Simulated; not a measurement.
# Pt4GaInSr4, a composed functional: a self-consistent calculation at fixed positions

Program: an electronic-structure code (development build), plane waves with its own PAW datasets. The cell is a crystal's, with a point defect. It was generated, and needn't be a real material.

## Input

Lengths are in Å, energies in eV and positions fractional. Keys for the starting density, mixing and convergence are left out.

```yaml
crystal:
  lattice:
    - [4.790536, 2.952156, -0.041582]
    - [4.900729, -3.141049, 0.239319]
    - [1.629813, 0.344326, -7.945651]
  atoms:
    - { symbol: Pt, position: [0.321012, 0.986868, 0.979975] }
    - { symbol: Pt, position: [0.977946, 0.722653, 0.523374] }
    - { symbol: Pt, position: [0.719941, 0.994857, 0.026197] }
    - { symbol: Pt, position: [0.062397, 0.259595, 0.491968] }
    - { symbol: Ga, position: [0.129512, 0.873092, 0.754494] }
    - { symbol: In, position: [0.880339, 0.09154, 0.23492] }
    - { symbol: Sr, position: [0.535265, 0.21372, 0.636021] }
    - { symbol: Sr, position: [0.7799, 0.591687, 0.847899] }
    - { symbol: Sr, position: [0.551979, 0.746951, 0.345183] }
    - { symbol: Sr, position: [0.253622, 0.507307, 0.139863] }
kpoints:
  mp_grid: { grid: [2, 2, 1], shift: [0, 0, 0] }
magnetization:
  spin_polarized: false
scf:
  occupations: { method: fermi_dirac }
hamiltonian:
  pseudopotentials: { kind: paw }
  xc: { preset: r2scan0, exx: 0.076 }
basis:
  ecutwfc: 500
```

## Result

The hybrid ran on the mesh above. Its free energy and density were then corrected to a 4×4×3 mesh, by adding the change that an r2SCAN run showed between the two meshes.

- Free energy: -73770.6419 eV per cell, -7377.0642 eV per atom (its zero depends on the PAW datasets)
- Valence electrons: 138
- k-points at the start of the run: 4
- Spin: not polarised

Electrons near each atom are the smooth valence density's integral over a sphere (radii in Å: Pt 1.40, Ga 1.40, In 1.40, Sr 1.40). The spheres may overlap, only waves up to 11 Å⁻¹ are summed, and the values aren't ionic charges.

| Atom | Electrons |
|---|---|
| Pt 1 | 17.27 |
| Pt 2 | 17.14 |
| Pt 3 | 17.45 |
| Pt 4 | 17.01 |
| Ga 5 | 12.07 |
| In 6 | 11.84 |
| Sr 7 | 8.11 |
| Sr 8 | 8.25 |
| Sr 9 | 8.12 |
| Sr 10 | 8.10 |

Long-wave Fourier components of the smooth valence density, as its integral over the cell times exp(-iG·r), in electrons:

| h k l | d, Å | Re | Im |
|---|---|---|---|
| 0 0 1 | 7.952 | 1.23 | 1.15 |
| 0 1 0 | 5.250 | 31.9 | 8.44 |
| 1 0 0 | 4.997 | 22.2 | 0.33 |
| 1 1 0 | 4.761 | -4.88 | 5.22 |
| 1 0 1 | 4.603 | -18.8 | 5.11 |
| 1 1 1 | 4.463 | 4.52 | -1.15 |
| 0 1 1 | 4.426 | 15.7 | 4.69 |
| 0 1 -1 | 4.339 | 32.2 | 4.25 |
| 0 0 2 | 3.976 | 26.2 | -5.33 |
| 1 0 -1 | 3.936 | -33.4 | -0.46 |
| 1 1 -1 | 3.789 | 0.43 | 1.90 |
| 1 0 2 | 3.411 | 3.48 | -4.65 |
| 1 1 2 | 3.372 | -1.31 | -5.40 |
| 0 1 2 | 3.203 | -0.05 | -5.32 |

This state isn't known to be the ground state.
